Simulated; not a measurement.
# YbGe2Al2, PBE: a self-consistent calculation at fixed positions

Program: an electronic-structure code (development build), plane waves with its own PAW datasets. The cell is strained, with displaced atoms. It was generated, and needn't be a real material.

## Input

Lengths are in Å, energies in eV and positions fractional. Keys for the starting density, mixing and convergence are left out.

```yaml
crystal:
  lattice:
    - [2.172509, 3.647009, -0.001235]
    - [-2.062619, 3.583564, -0.010214]
    - [0.015188, -0.011182, 7.312039]
  atoms:
    - { symbol: Yb, position: [0.023364, 0.990261, 0.010629] }
    - { symbol: Ge, position: [0.363633, 0.281754, 0.278366] }
    - { symbol: Ge, position: [0.635807, 0.668524, 0.739802] }
    - { symbol: Al, position: [0.372659, 0.354857, 0.65308] }
    - { symbol: Al, position: [0.651627, 0.700429, 0.347765] }
kpoints:
  mp_grid: { grid: [5, 5, 3], shift: [0.0, 0.0, 0.5] }
magnetization:
  spin_polarized: false
scf:
  occupations: { method: fermi_dirac }
  lower_state_search: "off"
hamiltonian:
  pseudopotentials: { kind: paw }
  xc: pbe
basis:
  ecutwfc: 420
```

## Result

- Free energy: -23460.5547 eV per cell, -4692.1109 eV per atom (its zero depends on the PAW datasets)
- Energy extrapolated to zero smearing: -23460.4967 eV per cell
- Valence electrons: 58
- k-points at the start of the run: 38
- Spin: not polarised

Electrons near each atom are the smooth valence density's integral over a sphere (radii in Å: Yb 1.40, Ge 1.40, Al 1.40). The spheres may overlap, only waves up to 11 Å⁻¹ are summed, and the values aren't ionic charges.

| Atom | Electrons |
|---|---|
| Yb 1 | 22.00 |
| Ge 2 | 13.27 |
| Ge 3 | 13.22 |
| Al 4 | 2.17 |
| Al 5 | 2.19 |

Long-wave Fourier components of the smooth valence density, as its integral over the cell times exp(-iG·r), in electrons:

| h k l | d, Å | Re | Im |
|---|---|---|---|
| 0 0 1 | 7.312 | 16.3 | -1.28 |
| 1 0 0 | 3.702 | 2.59 | -2.62 |
| 0 0 2 | 3.656 | -3.48 | -0.04 |
| 1 1 0 | 3.614 | 7.23 | -3.03 |
| 0 1 0 | 3.606 | 9.86 | 0.07 |
| 1 0 1 | 3.306 | 4.57 | -3.02 |
| 1 0 -1 | 3.300 | 33.8 | -0.36 |
| 1 1 -1 | 3.244 | 2.18 | -4.20 |
| 0 1 -1 | 3.241 | 35.7 | 6.54 |
| 1 1 1 | 3.236 | 35.0 | -0.47 |
| 0 1 1 | 3.227 | 0.38 | -2.13 |
| 1 0 2 | 2.604 | 28.7 | -5.77 |
| 1 0 -2 | 2.599 | 23.4 | 0.73 |
| 1 1 -2 | 2.574 | 26.1 | 4.02 |

This state isn't known to be the ground state.
